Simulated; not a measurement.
# Ni4Au2, a composed functional: a self-consistent calculation at fixed positions

Program: an electronic-structure code (development build), plane waves with its own PAW datasets. The cell is a known structure type with other elements put in, at an estimated volume. It was generated, and needn't be a real material.

## Input

Lengths are in Å, energies in eV and positions fractional. Keys for the starting density, mixing and convergence are left out.

```yaml
crystal:
  lattice:
    - [0.0, 3.44525, 3.44525]
    - [3.44525, 0.0, 3.44525]
    - [3.44525, 3.44525, 0.0]
  atoms:
    - { symbol: Ni, position: [0.625, 0.625, 0.625] }
    - { symbol: Ni, position: [0.125, 0.625, 0.625] }
    - { symbol: Ni, position: [0.625, 0.625, 0.125] }
    - { symbol: Ni, position: [0.625, 0.125, 0.625] }
    - { symbol: Au, position: [0.0, 0.0, 0.0] }
    - { symbol: Au, position: [0.25, 0.25, 0.25] }
kpoints:
  mp_grid: { grid: [3, 3, 3], shift: [0, 0, 0] }
magnetization:
  spin_polarized: false
scf:
  occupations: { method: fermi_dirac, width: 0.138 }
hamiltonian:
  pseudopotentials: { kind: paw }
  xc:
    exchange: pbe
    correlation: pbe
    exx: { coeff: 0.385, omega: 0.277 }
basis:
  ecutwfc: 420
```

## Result

The hybrid ran on the mesh above. Its free energy and density were then corrected to a 5×5×5 mesh, by adding the change that a PBE run showed between the two meshes.

- Free energy: -49652.2842 eV per cell, -8275.3807 eV per atom (its zero depends on the PAW datasets)
- Valence electrons: 110
- k-points at the start of the run: 4
- Spin: not polarised

Electrons near each atom are the smooth valence density's integral over a sphere (radii in Å: Ni 1.38, Au 1.40). The spheres may overlap, only waves up to 11 Å⁻¹ are summed, and the values aren't ionic charges.

| Atom | Electrons |
|---|---|
| Ni 1 | 17.81 |
| Ni 2 | 17.81 |
| Ni 3 | 17.81 |
| Ni 4 | 17.81 |
| Au 5 | 17.75 |
| Au 6 | 17.75 |

Long-wave Fourier components of the smooth valence density, as its integral over the cell times exp(-iG·r), in electrons:

| h k l | d, Å | Re | Im |
|---|---|---|---|
| 0 1 0 | 3.978 | -7.27 | 7.27 |
| 1 0 0 | 3.978 | -7.27 | 7.27 |
| 1 1 1 | 3.978 | -7.27 | -7.27 |
| 0 0 1 | 3.978 | -7.27 | 7.27 |
| 1 -1 0 | 2.436 | 18.8 | 0.00 |
| 0 1 -1 | 2.436 | 18.8 | 0.00 |
| 1 0 -1 | 2.436 | 18.8 | 0.00 |
| 1 1 2 | 2.436 | 18.8 | 0.00 |
| 1 2 1 | 2.436 | 18.8 | 0.00 |
| 2 1 1 | 2.436 | 18.8 | 0.00 |
| 0 2 1 | 2.078 | 22.9 | 22.9 |
| 1 1 -1 | 2.078 | 22.9 | -22.9 |
| 1 2 0 | 2.078 | 22.9 | 22.9 |
| 1 2 2 | 2.078 | 22.9 | -22.9 |

This state isn't known to be the ground state.
